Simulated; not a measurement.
# Hg2Cr4O8, PBE +U: a self-consistent calculation at fixed positions

Program: an electronic-structure code (development build), plane waves with its own PAW datasets. The cell is strained, with displaced atoms. It was generated, and needn't be a real material.

## Input

Lengths are in Å, energies in eV and positions fractional. Keys for the starting density, mixing and convergence are left out.

```yaml
crystal:
  lattice:
    - [0.186699, 4.218965, 4.237733]
    - [4.340643, 0.056161, 4.368271]
    - [4.479301, 4.488162, -0.082498]
  atoms:
    - { symbol: Hg, position: [0.379858, 0.356467, 0.371561] }
    - { symbol: Hg, position: [0.613111, 0.607058, 0.631313] }
    - { symbol: Cr, position: [0.980214, 0.026204, 0.010648] }
    - { symbol: Cr, position: [0.506751, 0.013803, 0.004296] }
    - { symbol: Cr, position: [0.995605, 0.022241, 0.501574] }
    - { symbol: Cr, position: [0.987628, 0.517638, 0.993318] }
    - { symbol: O, position: [0.263145, 0.187778, 0.252648] }
    - { symbol: O, position: [0.169454, 0.783103, 0.761531] }
    - { symbol: O, position: [0.187079, 0.257237, 0.809917] }
    - { symbol: O, position: [0.774705, 0.175513, 0.789472] }
    - { symbol: O, position: [0.798919, 0.220311, 0.19438] }
    - { symbol: O, position: [0.791882, 0.752841, 0.799276] }
    - { symbol: O, position: [0.244432, 0.825959, 0.161908] }
    - { symbol: O, position: [0.762246, 0.802351, 0.21742] }
kpoints:
  mp_grid: { grid: [4, 4, 4], shift: [0.0, 0.0, 0.5] }
magnetization:
  spin_polarized: true
scf:
  occupations: { method: cold, width: 0.2802 }
hamiltonian:
  pseudopotentials: { kind: paw }
  xc: pbe
  hubbard:
    projectors: all-electron-ortho-atomic
    sites: [{ species: Cr, l: d, u_eff: 2.63 }]
basis:
  ecutwfc: 420
```

## Result

- Free energy: -45667.1730 eV per cell, -3261.9409 eV per atom (its zero depends on the PAW datasets)
- Energy extrapolated to zero smearing: -45667.1873 eV per cell
- Valence electrons: 144
- k-points at the start of the run: 32
- Spin: collinear
- Total spin moment of the cell: about 6.0 μB

Electrons near each atom are the smooth valence density's integral over a sphere (radii in Å: Hg 1.40, Cr 1.40, O 0.95). The spheres may overlap, only waves up to 11 Å⁻¹ are summed, and the values aren't ionic charges. The spin moments are the program's own, from other spheres that don't overlap.

| Atom | Electrons | Spin moment, μB |
|---|---|---|
| Hg 1 | 18.76 | 0.01 |
| Hg 2 | 18.64 | 0.01 |
| Cr 3 | 15.56 | 1.91 |
| Cr 4 | 14.26 | -2.22 |
| Cr 5 | 13.74 | 2.47 |
| Cr 6 | 14.31 | 2.12 |
| O 7 | 5.81 | -0.01 |
| O 8 | 5.75 | -0.04 |
| O 9 | 5.72 | 0.01 |
| O 10 | 5.83 | -0.02 |
| O 11 | 5.91 | -0.02 |
| O 12 | 5.81 | -0.01 |
| O 13 | 5.72 | -0.03 |
| O 14 | 5.71 | 0.01 |

Long-wave Fourier components of the smooth valence density, as its integral over the cell times exp(-iG·r), in electrons:

| h k l | d, Å | Re | Im |
|---|---|---|---|
| 0 0 1 | 5.185 | 12.0 | 0.15 |
| 1 1 1 | 5.056 | -3.86 | 5.36 |
| 0 1 0 | 4.967 | 10.8 | -5.73 |
| 1 0 0 | 4.771 | 7.53 | 3.12 |
| 1 1 0 | 4.340 | 1.70 | 0.72 |
| 1 0 1 | 4.312 | 2.26 | 8.30 |
| 0 1 1 | 4.307 | -0.17 | -4.26 |
| 1 1 2 | 3.170 | -26.3 | -14.3 |
| 0 1 -1 | 3.138 | 29.4 | 8.03 |
| 1 2 1 | 3.079 | -26.2 | -3.18 |
| 1 0 -1 | 3.036 | 27.5 | -0.79 |
| 2 1 1 | 2.986 | -26.8 | -5.72 |
| 1 -1 0 | 2.938 | 25.9 | -0.72 |
| 1 0 2 | 2.692 | 27.2 | 2.17 |

A later search on this cell and these settings reached a state 1.6 meV per atom lower, so the state above isn't the ground state.
